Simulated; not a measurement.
# H2Ho, PBE: a self-consistent calculation at fixed positions

Program: an electronic-structure code (development build), plane waves with its own PAW datasets. The cell is a known structure type with other elements put in, then strained and with its atoms displaced. It was generated, and needn't be a real material.

## Input

Lengths are in Å, energies in eV and positions fractional. Keys for the starting density, mixing and convergence are left out.

```yaml
crystal:
  lattice:
    - [-1.896593, 1.909844, 2.418096]
    - [1.931029, -1.92958, 2.460519]
    - [1.861293, 1.89428, -2.433552]
  atoms:
    - { symbol: H, position: [0.802348, 0.317946, 0.582563] }
    - { symbol: H, position: [0.305214, 0.792083, 0.513706] }
    - { symbol: Ho, position: [0.002459, 0.992459, 0.987948] }
kpoints:
  mp_grid: { grid: [6, 6, 7], shift: [0.5, 0.5, 0.0] }
magnetization:
  spin_polarized: false
scf:
  occupations: { method: fermi_dirac }
  lower_state_search: "off"
hamiltonian:
  pseudopotentials: { kind: paw }
  xc: pbe
basis:
  ecutwfc: 420
```

## Result

- Free energy: -11350.3582 eV per cell, -3783.4527 eV per atom (its zero depends on the PAW datasets)
- Energy extrapolated to zero smearing: -11350.0282 eV per cell
- Valence electrons: 23
- k-points at the start of the run: 126
- Spin: not polarised

Electrons near each atom are the smooth valence density's integral over a sphere (radii in Å: H 0.66, Ho 1.40). The spheres may overlap, only waves up to 11 Å⁻¹ are summed, and the values aren't ionic charges.

| Atom | Electrons |
|---|---|
| H 1 | 0.70 |
| H 2 | 0.70 |
| Ho 3 | 19.01 |

Long-wave Fourier components of the smooth valence density, as the integral over the cell of the density times exp(-iG·r), in electrons:

| h k l | d, Å | Re | Im |
|---|---|---|---|
| 0 1 0 | 3.014 | 13.5 | 0.67 |
| 0 1 -1 | 3.011 | 13.4 | -0.38 |
| 1 0 0 | 2.988 | 13.5 | -0.22 |
| 1 0 -1 | 2.973 | 13.8 | -1.24 |
| 1 -1 0 | 2.710 | 11.2 | -0.81 |
| 0 0 1 | 2.661 | 11.1 | 1.38 |
| 1 1 -1 | 2.439 | 10.4 | -0.02 |
| 1 -1 1 | 1.902 | 9.73 | -0.15 |
| 1 -1 -1 | 1.896 | 9.57 | -0.95 |
| 0 2 -1 | 1.827 | 9.17 | -0.16 |
| 1 1 0 | 1.802 | 8.86 | -0.26 |
| 2 0 -1 | 1.799 | 8.91 | -1.16 |
| 1 1 -2 | 1.794 | 8.88 | -1.03 |
| 1 -2 1 | 1.623 | 6.98 | -0.24 |

This state isn't known to be the ground state. Spin polarisation was switched off, and a magnetic state may lie much lower.
